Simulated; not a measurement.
# F6BaPbAuOK3, r2SCAN: a self-consistent calculation at fixed positions

Program: an electronic-structure code (development build), plane waves with its own PAW datasets. The cell is a stack of two films. It was generated, and needn't be a real material.

## Input

Lengths are in Å, energies in eV and positions fractional. Keys for the starting density, mixing and convergence are left out.

```yaml
crystal:
  lattice:
    - [5.197826, -0.005943, 0.025458]
    - [-0.307132, 5.162462, 0.013179]
    - [0.053129, 0.030689, 10.907733]
  atoms:
    - { symbol: F, position: [0.318332, 0.034063, 0.029542] }
    - { symbol: F, position: [0.842814, 0.994352, 0.208016] }
    - { symbol: F, position: [0.247152, 0.576858, 0.208475] }
    - { symbol: F, position: [0.733597, 0.464054, 0.151284] }
    - { symbol: F, position: [0.644422, 0.785925, 0.404902] }
    - { symbol: F, position: [0.071355, 0.383854, 0.410551] }
    - { symbol: Ba, position: [0.457708, 0.189667, 0.310727] }
    - { symbol: Pb, position: [0.00971, 0.750969, 0.090837] }
    - { symbol: Au, position: [0.70109, 0.939069, 0.58586] }
    - { symbol: O, position: [0.200239, 0.43679, 0.847162] }
    - { symbol: K, position: [0.196446, 0.916612, 0.83954] }
    - { symbol: K, position: [0.179067, 0.425832, 0.587502] }
    - { symbol: K, position: [0.674798, 0.426353, 0.848767] }
kpoints:
  mp_grid: { grid: [4, 4, 2], shift: [0.5, 0.0, 0.5] }
magnetization:
  spin_polarized: false
scf:
  occupations: { method: fermi_dirac }
  lower_state_search: "off"
hamiltonian:
  pseudopotentials: { kind: paw }
  xc: r2scan
basis:
  ecutwfc: 500
```

## Result

- Free energy: -41107.4240 eV per cell, -3162.1095 eV per atom (its zero depends on the PAW datasets)
- Energy extrapolated to zero smearing: -41107.2777 eV per cell
- Valence electrons: 118
- k-points at the start of the run: 16
- Spin: not polarised

Electrons near each atom are the smooth valence density's integral over a sphere (radii in Å: F 0.96, Ba 1.40, Pb 1.40, Au 1.40, O 0.95, K 1.40). The spheres may overlap, only waves up to 11 Å⁻¹ are summed, and the values aren't ionic charges.

| Atom | Electrons |
|---|---|
| F 1 | 6.71 |
| F 2 | 6.75 |
| F 3 | 6.75 |
| F 4 | 6.72 |
| F 5 | 6.66 |
| F 6 | 6.75 |
| Ba 7 | 7.33 |
| Pb 8 | 12.19 |
| Au 9 | 17.71 |
| O 10 | 5.46 |
| K 11 | 7.98 |
| K 12 | 8.06 |
| K 13 | 7.86 |

Long-wave Fourier components of the smooth valence density, as its integral over the cell times exp(-iG·r), in electrons:

| h k l | d, Å | Re | Im |
|---|---|---|---|
| 0 0 1 | 10.907 | 0.52 | -10.7 |
| 0 0 2 | 5.454 | 1.10 | -10.5 |
| 1 0 0 | 5.188 | 5.90 | 2.41 |
| 0 1 0 | 5.162 | 2.70 | 8.01 |
| 1 0 1 | 4.704 | 12.2 | -18.1 |
| 0 1 1 | 4.676 | -2.37 | 7.37 |
| 1 0 -1 | 4.667 | 5.64 | -10.9 |
| 0 1 -1 | 4.656 | -8.77 | 1.29 |
| 1 0 2 | 3.778 | 15.1 | -6.68 |
| 1 -1 0 | 3.775 | -0.55 | 8.15 |
| 0 1 2 | 3.760 | 21.9 | -4.64 |
| 1 0 -2 | 3.740 | -11.5 | 8.82 |
| 0 1 -2 | 3.738 | -4.07 | 15.5 |
| 0 0 3 | 3.636 | -19.0 | 7.80 |

This state isn't known to be the ground state.
